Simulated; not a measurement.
# Er2Ge2Ti2, PBE +U: a self-consistent calculation at fixed positions

Program: an electronic-structure code (development build), plane waves with its own PAW datasets. The cell is strained, with displaced atoms. It was generated, and needn't be a real material.

## Input

Lengths are in Å, energies in eV and positions fractional. Keys for the starting density, mixing and convergence are left out.

```yaml
crystal:
  lattice:
    - [3.982958, -0.081503, -0.028638]
    - [-0.081503, 4.084271, 0.032914]
    - [-0.053841, 0.06188, 7.435376]
  atoms:
    - { symbol: Er, position: [0.15755, 0.243614, 0.666267], spin: 3.0 }
    - { symbol: Er, position: [0.781423, 0.75145, 0.388041], spin: 3.0 }
    - { symbol: Ge, position: [0.305798, 0.299369, 0.288079] }
    - { symbol: Ge, position: [0.818344, 0.835637, 0.814845] }
    - { symbol: Ti, position: [0.724125, 0.292333, 0.956345], spin: 1.0 }
    - { symbol: Ti, position: [0.279823, 0.77569, 0.006286], spin: 1.0 }
kpoints:
  mp_grid: { grid: [5, 5, 3], shift: [0.5, 0.0, 0.5] }
magnetization:
  spin_polarized: true
scf:
  occupations: { method: fermi_dirac, width: 0.015 }
hamiltonian:
  pseudopotentials: { kind: paw }
  xc: pbe
  hubbard:
    projectors: all-electron-ortho-atomic
    sites:
      - { species: Er, l: f, u_eff: 5.53 }
      - { species: Ti, l: d, u_eff: 4.69 }
basis:
  ecutwfc: 420
```

## Result

- Free energy: -37754.0894 eV per cell, -6292.3482 eV per atom (its zero depends on the PAW datasets)
- Energy extrapolated to zero smearing: -37754.0886 eV per cell
- Valence electrons: 96
- k-points at the start of the run: 38
- Spin: collinear
- Total spin moment of the cell: about 11.9 μB

Electrons near each atom are the smooth valence density's integral over a sphere (radii in Å: Er 1.40, Ge 1.40, Ti 1.40). The spheres may overlap, only waves up to 11 Å⁻¹ are summed, and the values aren't ionic charges. The spin moments are the program's own, from other spheres that don't overlap.

| Atom | Electrons | Spin moment, μB |
|---|---|---|
| Er 1 | 20.12 | 3.16 |
| Er 2 | 19.88 | 3.17 |
| Ge 3 | 13.09 | -0.08 |
| Ge 4 | 13.86 | -0.04 |
| Ti 5 | 11.28 | 1.41 |
| Ti 6 | 11.06 | 1.49 |

Long-wave Fourier components of the smooth valence density, as its integral over the cell times exp(-iG·r), in electrons:

| h k l | d, Å | Re | Im |
|---|---|---|---|
| 0 0 1 | 7.434 | -2.09 | 6.24 |
| 0 1 0 | 4.081 | 2.31 | -0.91 |
| 1 0 0 | 3.980 | 10.3 | 2.13 |
| 0 0 2 | 3.717 | -6.92 | 18.8 |
| 0 1 1 | 3.602 | 10.1 | 10.5 |
| 0 1 -1 | 3.554 | -6.47 | -5.66 |
| 1 0 -1 | 3.530 | -7.25 | -12.1 |
| 1 0 1 | 3.489 | -6.56 | 13.6 |
| 1 -1 0 | 2.909 | 31.2 | 2.50 |
| 1 1 0 | 2.794 | -23.5 | 5.16 |
| 0 1 2 | 2.770 | -24.4 | 13.2 |
| 1 0 -2 | 2.736 | 23.7 | 11.6 |
| 1 -1 -1 | 2.729 | -19.0 | -3.17 |
| 0 1 -2 | 2.727 | 21.2 | 11.5 |

This state isn't known to be the ground state. An open f shell has many self-consistent states, and a run often ends in a higher one.
